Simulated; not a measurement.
# La2Cu2Si2, PBE: a self-consistent calculation at fixed positions

Program: an electronic-structure code (development build), plane waves with its own PAW datasets. The cell is disordered. It was generated, and needn't be a real material.

## Input

Lengths are in Å, energies in eV and positions fractional. Keys for the starting density, mixing and convergence are left out.

```yaml
crystal:
  lattice:
    - [5.154182, 0.092459, -0.013435]
    - [-0.418068, 5.477959, -0.625193]
    - [-0.410967, -0.227684, 5.14537]
  atoms:
    - { symbol: La, position: [0.95767, 0.699068, 0.97433] }
    - { symbol: La, position: [0.237037, 0.206024, 0.419877] }
    - { symbol: Cu, position: [0.446602, 0.424841, 0.972436] }
    - { symbol: Cu, position: [0.461869, 0.956134, 0.875589] }
    - { symbol: Si, position: [0.394261, 0.707385, 0.381398] }
    - { symbol: Si, position: [0.771684, 0.950212, 0.538342] }
kpoints:
  mp_grid: { grid: [4, 4, 4], shift: [0.5, 0.0, 0.5] }
magnetization:
  spin_polarized: false
scf:
  occupations: { method: fermi_dirac }
  lower_state_search: "off"
hamiltonian:
  pseudopotentials: { kind: paw }
  xc: pbe
basis:
  ecutwfc: 420
```

## Result

- Free energy: -27022.1902 eV per cell, -4503.6984 eV per atom (its zero depends on the PAW datasets)
- Energy extrapolated to zero smearing: -27022.1253 eV per cell
- Valence electrons: 68
- k-points at the start of the run: 32
- Spin: not polarised

Electrons near each atom are the smooth valence density's integral over a sphere (radii in Å: La 1.40, Cu 1.40, Si 1.40). The spheres may overlap, only waves up to 11 Å⁻¹ are summed, and the values aren't ionic charges.

| Atom | Electrons |
|---|---|
| La 1 | 8.26 |
| La 2 | 8.32 |
| Cu 3 | 18.47 |
| Cu 4 | 18.46 |
| Si 5 | 3.44 |
| Si 6 | 3.38 |

Long-wave Fourier components of the smooth valence density, as the integral over the cell of the density times exp(-iG·r), in electrons:

| h k l | d, Å | Re | Im |
|---|---|---|---|
| 0 1 0 | 5.453 | 2.96 | 0.28 |
| 1 0 0 | 5.124 | -27.0 | -14.3 |
| 0 0 1 | 5.086 | 25.4 | 11.5 |
| 0 1 -1 | 4.047 | -3.64 | -3.75 |
| 1 -1 0 | 3.874 | 5.39 | -5.04 |
| 1 0 -1 | 3.790 | -19.5 | 9.27 |
| 1 1 0 | 3.608 | -9.39 | 6.92 |
| 0 1 1 | 3.460 | -10.7 | 11.2 |
| 1 0 1 | 3.453 | -20.2 | -14.5 |
| 1 1 -1 | 3.209 | 0.36 | 16.3 |
| 1 -1 1 | 3.144 | 0.54 | -16.4 |
| 1 -1 -1 | 3.023 | -0.67 | 2.66 |
| 1 1 1 | 2.734 | 3.02 | 2.32 |
| 0 2 0 | 2.726 | 14.4 | 14.7 |

This state isn't known to be the ground state.
